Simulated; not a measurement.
# RbF2PV, r2SCAN0: a self-consistent calculation at fixed positions

Program: an electronic-structure code (development build), plane waves with its own PAW datasets. The cell is a crystal's, with a point defect. It was generated, and needn't be a real material.

## Input

Lengths are in Å, energies in eV and positions fractional. Keys for the starting density, mixing and convergence are left out.

```yaml
crystal:
  lattice:
    - [4.234421, -0.091928, 0.084046]
    - [-0.091928, 4.201986, -0.089725]
    - [0.084046, -0.089725, 4.47965]
  atoms:
    - { symbol: Rb, position: [0.018034, 0.033637, 0.960723], spin: 0.0 }
    - { symbol: F, position: [0.475326, 0.503005, 0.069344], spin: 0.0 }
    - { symbol: P, position: [0.044812, 0.520145, 0.455406], spin: 0.0 }
    - { symbol: F, position: [0.512514, 0.998481, 0.480685], spin: 0.0 }
    - { symbol: V, position: [0.506646, 0.548141, 0.510145], spin: 2.0 }
kpoints:
  mp_grid: { grid: [3, 3, 2], shift: [0, 0, 0] }
magnetization:
  spin_polarized: true
scf:
  occupations: { method: fermi_dirac, width: 0.0105 }
hamiltonian:
  pseudopotentials: { kind: paw }
  xc: r2scan0
basis:
  ecutwfc: 500
```

## Result

The hybrid ran on the mesh above. Its free energy and density were then corrected to a 4×4×4 mesh, by adding the change that an r2SCAN run showed between the two meshes.

- Free energy: -8572.4163 eV per cell, -1714.4833 eV per atom (its zero depends on the PAW datasets)
- Valence electrons: 41
- k-points at the start of the run: 10
- Spin: collinear
- Total spin moment of the cell: about 1.0 μB

Electrons near each atom are the smooth valence density's integral over a sphere (radii in Å: Rb 1.40, F 0.96, P 1.39, V 1.40). The spheres may overlap, only waves up to 11 Å⁻¹ are summed, and the values aren't ionic charges. The spin moments are the program's own, from other spheres that don't overlap.

| Atom | Electrons | Spin moment, μB |
|---|---|---|
| Rb 1 | 7.54 | -0.04 |
| F 2 | 6.77 | -0.01 |
| P 3 | 5.08 | -0.36 |
| F 4 | 6.79 | 0.01 |
| V 5 | 12.85 | 1.54 |

Long-wave Fourier components of the smooth valence density, as its integral over the cell times exp(-iG·r), in electrons:

| h k l | d, Å | Re | Im |
|---|---|---|---|
| 0 0 1 | 4.474 | -8.10 | -2.23 |
| 1 0 0 | 4.229 | -13.6 | -1.65 |
| 0 1 0 | 4.197 | -6.96 | 2.32 |
| 1 0 1 | 3.132 | 11.1 | 1.69 |
| 0 1 -1 | 3.124 | 3.42 | -6.42 |
| 1 -1 0 | 3.044 | 10.3 | 4.36 |
| 1 0 -1 | 3.018 | 11.4 | -4.49 |
| 0 1 1 | 3.001 | 3.37 | -0.91 |
| 1 1 0 | 2.918 | 9.83 | -2.15 |
| 1 -1 1 | 2.585 | 7.03 | -1.46 |
| 1 -1 -1 | 2.454 | 6.01 | -1.41 |
| 1 1 -1 | 2.446 | 5.49 | 1.34 |
| 1 1 1 | 2.442 | 6.88 | 1.20 |
| 0 0 2 | 2.237 | 16.7 | -1.69 |

This state isn't known to be the ground state. A hybrid can settle in a wrong state on a partly filled d or f shell, so these values are doubtful.
